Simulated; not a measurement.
# Pd2Si2Th, PBE: a self-consistent calculation at fixed positions

Program: an electronic-structure code (development build), plane waves with its own PAW datasets. The cell matches entry 1539346 of the Crystallography Open Database, at 0.985 times its volume per atom.

## Input

Lengths are in Å, energies in eV and positions fractional. Keys for the starting density, mixing and convergence are left out.

```yaml
crystal:
  lattice:
    - [0.0, 4.165288, 0.0]
    - [4.165288, 0.0, 0.0]
    - [2.082644, 2.082644, -4.93428]
  atoms:
    - { symbol: Pd, position: [0.75, 0.25, 0.5] }
    - { symbol: Pd, position: [0.25, 0.75, 0.5] }
    - { symbol: Si, position: [0.375, 0.375, 0.25] }
    - { symbol: Si, position: [0.625, 0.625, 0.75] }
    - { symbol: Th, position: [0.0, 0.0, 0.0] }
kpoints:
  mp_grid: { grid: [5, 5, 4], shift: [0.0, 0.0, 0.0] }
magnetization:
  spin_polarized: false
scf:
  occupations: { method: fermi_dirac }
  lower_state_search: "off"
hamiltonian:
  pseudopotentials: { kind: paw }
  xc: pbe
basis:
  ecutwfc: 420
```

## Result

- Free energy: -28455.5068 eV per cell, -5691.1014 eV per atom (its zero depends on the PAW datasets)
- Energy extrapolated to zero smearing: -28455.4670 eV per cell
- Valence electrons: 56
- k-points at the start of the run: 33
- Spin: not polarised

Electrons near each atom are the smooth valence density's integral over a sphere (radii in Å: Pd 1.40, Si 1.40, Th 1.40). The spheres may overlap, only waves up to 11 Å⁻¹ are summed, and the values aren't ionic charges.

| Atom | Electrons |
|---|---|
| Pd 1 | 17.69 |
| Pd 2 | 17.69 |
| Si 3 | 3.81 |
| Si 4 | 3.81 |
| Th 5 | 8.54 |

Long-wave Fourier components of the smooth valence density, as its integral over the cell times exp(-iG·r), in electrons:

| h k l | d, Å | Re | Im |
|---|---|---|---|
| 0 0 1 | 4.934 | -22.7 | 0.00 |
| 0 1 0 | 3.837 | 3.10 | 0.00 |
| 0 1 1 | 3.837 | 3.10 | 0.00 |
| 1 0 0 | 3.837 | 3.10 | 0.00 |
| 1 0 1 | 3.837 | 3.10 | 0.00 |
| 1 1 1 | 2.945 | -17.3 | 0.00 |
| 1 -1 0 | 2.945 | -17.3 | 0.00 |
| 0 1 2 | 2.582 | 3.50 | 0.00 |
| 0 1 -1 | 2.582 | 3.50 | 0.00 |
| 1 0 2 | 2.582 | 3.50 | 0.00 |
| 1 0 -1 | 2.582 | 3.50 | 0.00 |
| 1 1 0 | 2.529 | 22.4 | 0.00 |
| 1 1 2 | 2.529 | 22.4 | 0.00 |
| 1 -1 1 | 2.529 | 22.4 | 0.00 |

This state isn't known to be the ground state.
